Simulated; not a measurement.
# B4N4, a composed functional: a self-consistent calculation at fixed positions

Program: an electronic-structure code (development build), plane waves with its own PAW datasets. The cell is strained, with displaced atoms. It was generated, and needn't be a real material.

## Input

Lengths are in Å, energies in eV and positions fractional. Keys for the starting density, mixing and convergence are left out.

```yaml
crystal:
  lattice:
    - [3.879156, 2.058693, 0.035257]
    - [-1.310714, 2.089284, 0.061729]
    - [2.559778, 0.153734, 6.435036]
  atoms:
    - { symbol: B, position: [0.244566, 0.839528, 0.518999] }
    - { symbol: B, position: [0.748167, 0.284451, 0.508611] }
    - { symbol: B, position: [0.188814, 0.536966, 0.00664] }
    - { symbol: B, position: [0.689146, 0.035126, 0.00619] }
    - { symbol: "N", position: [0.008034, 0.98794, 0.001909] }
    - { symbol: "N", position: [0.553559, 0.458184, 0.972733] }
    - { symbol: "N", position: [0.441584, 0.265091, 0.524282] }
    - { symbol: "N", position: [0.916684, 0.742282, 0.487201] }
kpoints:
  mp_grid: { grid: [3, 5, 2], shift: [0, 0, 0] }
magnetization:
  spin_polarized: false
scf:
  occupations: { method: fermi_dirac, width: 0.0404 }
hamiltonian:
  pseudopotentials: { kind: paw }
  xc:
    exchange: pbe
    correlation: pbe
    exx: { coeff: 0.221, omega: 0.118 }
basis:
  ecutwfc: 420
```

## Result

The hybrid ran on the mesh above. Its free energy and density were then corrected to a 5×7×3 mesh, by adding the change that a PBE run showed between the two meshes.

- Free energy: -2166.5656 eV per cell, -270.8207 eV per atom (its zero depends on the PAW datasets)
- Valence electrons: 32
- k-points at the start of the run: 16
- Spin: not polarised

Electrons near each atom are the smooth valence density's integral over a sphere (radii in Å: B 1.15, N 1.02). The spheres may overlap, only waves up to 11 Å⁻¹ are summed, and the values aren't ionic charges.

| Atom | Electrons |
|---|---|
| B 1 | 4.14 |
| B 2 | 5.17 |
| B 3 | 4.07 |
| B 4 | 4.83 |
| N 5 | 5.55 |
| N 6 | 5.52 |
| N 7 | 5.65 |
| N 8 | 5.55 |

Long-wave Fourier components of the smooth valence density, as its integral over the cell times exp(-iG·r), in electrons:

| h k l | d, Å | Re | Im |
|---|---|---|---|
| 0 0 1 | 6.441 | 0.00 | 1.31 |
| 1 0 1 | 4.171 | 0.79 | -1.10 |
| 1 0 0 | 4.122 | -0.03 | 1.84 |
| 0 0 2 | 3.221 | 19.8 | -0.02 |
| 1 0 2 | 3.096 | -0.97 | 1.86 |
| 1 0 -1 | 3.037 | 0.25 | 1.86 |
| 0 1 0 | 2.437 | -0.02 | -0.73 |
| 0 1 -1 | 2.392 | -0.42 | 0.06 |
| 1 0 3 | 2.240 | 0.86 | -2.73 |
| 1 -1 1 | 2.213 | 3.36 | 4.76 |
| 1 0 -2 | 2.202 | 0.98 | 0.91 |
| 2 0 1 | 2.190 | 1.86 | -6.19 |
| 0 1 1 | 2.182 | 0.96 | -0.76 |
| 0 0 3 | 2.147 | 0.02 | 1.78 |

This state isn't known to be the ground state.
